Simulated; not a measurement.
# AuNi3N6, PBE: a self-consistent calculation at fixed positions

Program: an electronic-structure code (development build), plane waves with its own PAW datasets. The cell is a known structure type with other elements put in, at an estimated volume. It was generated, and needn't be a real material.

## Input

Lengths are in Å, energies in eV and positions fractional. Keys for the starting density, mixing and convergence are left out.

```yaml
crystal:
  lattice:
    - [4.87555244, 0.0, 0.0]
    - [-2.43777622, 4.22235397, 0.0]
    - [-2.43777622, 1.40745165, 4.38064037]
  atoms:
    - { symbol: Au, position: [0.148, 0.852, 0.444] }
    - { symbol: Ni, position: [0.648, 0.352, 0.944] }
    - { symbol: Ni, position: [0.352, 0.648, 0.056] }
    - { symbol: "N", position: [0.444, 0.25, 0.25] }
    - { symbol: "N", position: [0.75, 0.944, 0.25] }
    - { symbol: "N", position: [0.056, 0.556, 0.25] }
    - { symbol: Ni, position: [0.852, 0.148, 0.556] }
    - { symbol: "N", position: [0.556, 0.75, 0.75] }
    - { symbol: "N", position: [0.25, 0.056, 0.75] }
    - { symbol: "N", position: [0.944, 0.444, 0.75] }
kpoints:
  mp_grid: { grid: [5, 5, 4], shift: [0.0, 0.0, 0.5] }
magnetization:
  spin_polarized: false
scf:
  occupations: { method: methfessel_paxton, width: 0.032 }
hamiltonian:
  pseudopotentials: { kind: paw }
  xc: pbe
total_charge: 2
basis:
  ecutwfc: 420
```

## Result

- Free energy: -32989.2619 eV per cell, -3298.9262 eV per atom (its zero depends on the PAW datasets)
- Energy extrapolated to zero smearing: -32989.2616 eV per cell
- Valence electrons: 101
- k-points at the start of the run: 50
- Spin: not polarised

Electrons near each atom are the smooth valence density's integral over a sphere (radii in Å: Au 1.40, Ni 1.38, N 1.02). The spheres may overlap, only waves up to 11 Å⁻¹ are summed, and the values aren't ionic charges.

| Atom | Electrons |
|---|---|
| Au 1 | 18.95 |
| Ni 2 | 18.50 |
| Ni 3 | 18.56 |
| N 4 | 4.78 |
| N 5 | 4.78 |
| N 6 | 4.78 |
| Ni 7 | 18.60 |
| N 8 | 4.74 |
| N 9 | 4.74 |
| N 10 | 4.73 |

Long-wave Fourier components of the smooth valence density, as its integral over the cell times exp(-iG·r), in electrons:

| h k l | d, Å | Re | Im |
|---|---|---|---|
| 0 0 1 | 4.381 | 0.77 | 0.29 |
| 0 1 0 | 4.020 | -0.63 | -0.84 |
| 1 0 0 | 4.020 | -0.63 | 0.84 |
| 1 -1 -1 | 4.020 | -0.63 | -0.85 |
| 0 1 1 | 3.552 | -18.2 | 1.38 |
| 1 0 -1 | 3.552 | -18.2 | -1.38 |
| 1 -1 0 | 3.552 | -18.2 | 1.38 |
| 0 1 -1 | 2.593 | -37.7 | 1.37 |
| 1 0 1 | 2.593 | -37.7 | -1.37 |
| 1 -1 -2 | 2.593 | -37.7 | 1.37 |
| 1 1 0 | 2.438 | 37.5 | 0.00 |
| 1 -2 -1 | 2.438 | 37.5 | 0.00 |
| 2 -1 -1 | 2.438 | 37.5 | 0.00 |
| 0 1 2 | 2.231 | 0.20 | -3.02 |

This state isn't known to be the ground state.
